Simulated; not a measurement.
# OsTiI2O2Cl2, r2SCAN: a self-consistent calculation at fixed positions

Program: an electronic-structure code (development build), plane waves with its own PAW datasets. The cell is a stack of two films. It was generated, and needn't be a real material.

## Input

Lengths are in Å, energies in eV and positions fractional. Keys for the starting density, mixing and convergence are left out.

```yaml
crystal:
  lattice:
    - [3.379598, 0.047028, -0.032537]
    - [0.044166, 3.313357, 0.030095]
    - [-0.124895, 0.123005, 13.801173]
  atoms:
    - { symbol: Os, position: [0.243195, 0.572646, 0.046316] }
    - { symbol: Ti, position: [0.733697, 0.071044, 0.13905] }
    - { symbol: I, position: [0.360768, 0.512162, 0.886095] }
    - { symbol: I, position: [0.864551, 0.011262, 0.719083] }
    - { symbol: O, position: [0.373638, 0.008031, 0.787585] }
    - { symbol: O, position: [0.883474, 0.496177, 0.811125] }
    - { symbol: Cl, position: [0.361727, 0.023165, 0.298719] }
    - { symbol: Cl, position: [0.879153, 0.515564, 0.54706] }
kpoints:
  mp_grid: { grid: [5, 5, 2], shift: [0.0, 0.5, 0.5] }
magnetization:
  spin_polarized: false
scf:
  occupations: { method: fermi_dirac }
  lower_state_search: "off"
hamiltonian:
  pseudopotentials: { kind: paw }
  xc: r2scan
basis:
  ecutwfc: 500
```

## Result

- Free energy: -32247.9082 eV per cell, -4030.9885 eV per atom (its zero depends on the PAW datasets)
- Energy extrapolated to zero smearing: -32247.8509 eV per cell
- Valence electrons: 88
- k-points at the start of the run: 25
- Spin: not polarised

Electrons near each atom are the smooth valence density's integral over a sphere (radii in Å: Os 1.40, Ti 1.40, I 1.40, O 0.95, Cl 1.28). The spheres may overlap, only waves up to 11 Å⁻¹ are summed, and the values aren't ionic charges.

| Atom | Electrons |
|---|---|
| Os 1 | 15.08 |
| Ti 2 | 10.73 |
| I 3 | 15.97 |
| I 4 | 15.60 |
| O 5 | 6.02 |
| O 6 | 6.02 |
| Cl 7 | 6.12 |
| Cl 8 | 6.08 |

Long-wave Fourier components of the smooth valence density, as its integral over the cell times exp(-iG·r), in electrons:

| h k l | d, Å | Re | Im |
|---|---|---|---|
| 0 0 1 | 13.798 | 26.6 | 20.2 |
| 0 0 2 | 6.899 | -10.5 | -2.49 |
| 0 0 3 | 4.599 | -7.24 | -12.9 |
| 0 0 4 | 3.449 | -0.30 | -12.4 |
| 1 0 0 | 3.378 | 0.18 | -3.20 |
| 0 1 0 | 3.312 | -2.24 | 0.59 |
| 1 0 -1 | 3.296 | -5.29 | -20.0 |
| 1 0 1 | 3.267 | -11.0 | -7.45 |
| 0 1 1 | 3.234 | -13.5 | -1.47 |
| 0 1 -1 | 3.207 | -10.7 | 6.37 |
| 1 0 -2 | 3.057 | -17.2 | -1.80 |
| 1 0 2 | 3.011 | 12.6 | -22.2 |
| 0 1 2 | 3.007 | -26.2 | -7.02 |
| 0 1 -2 | 2.965 | -23.4 | 18.1 |

This state isn't known to be the ground state.
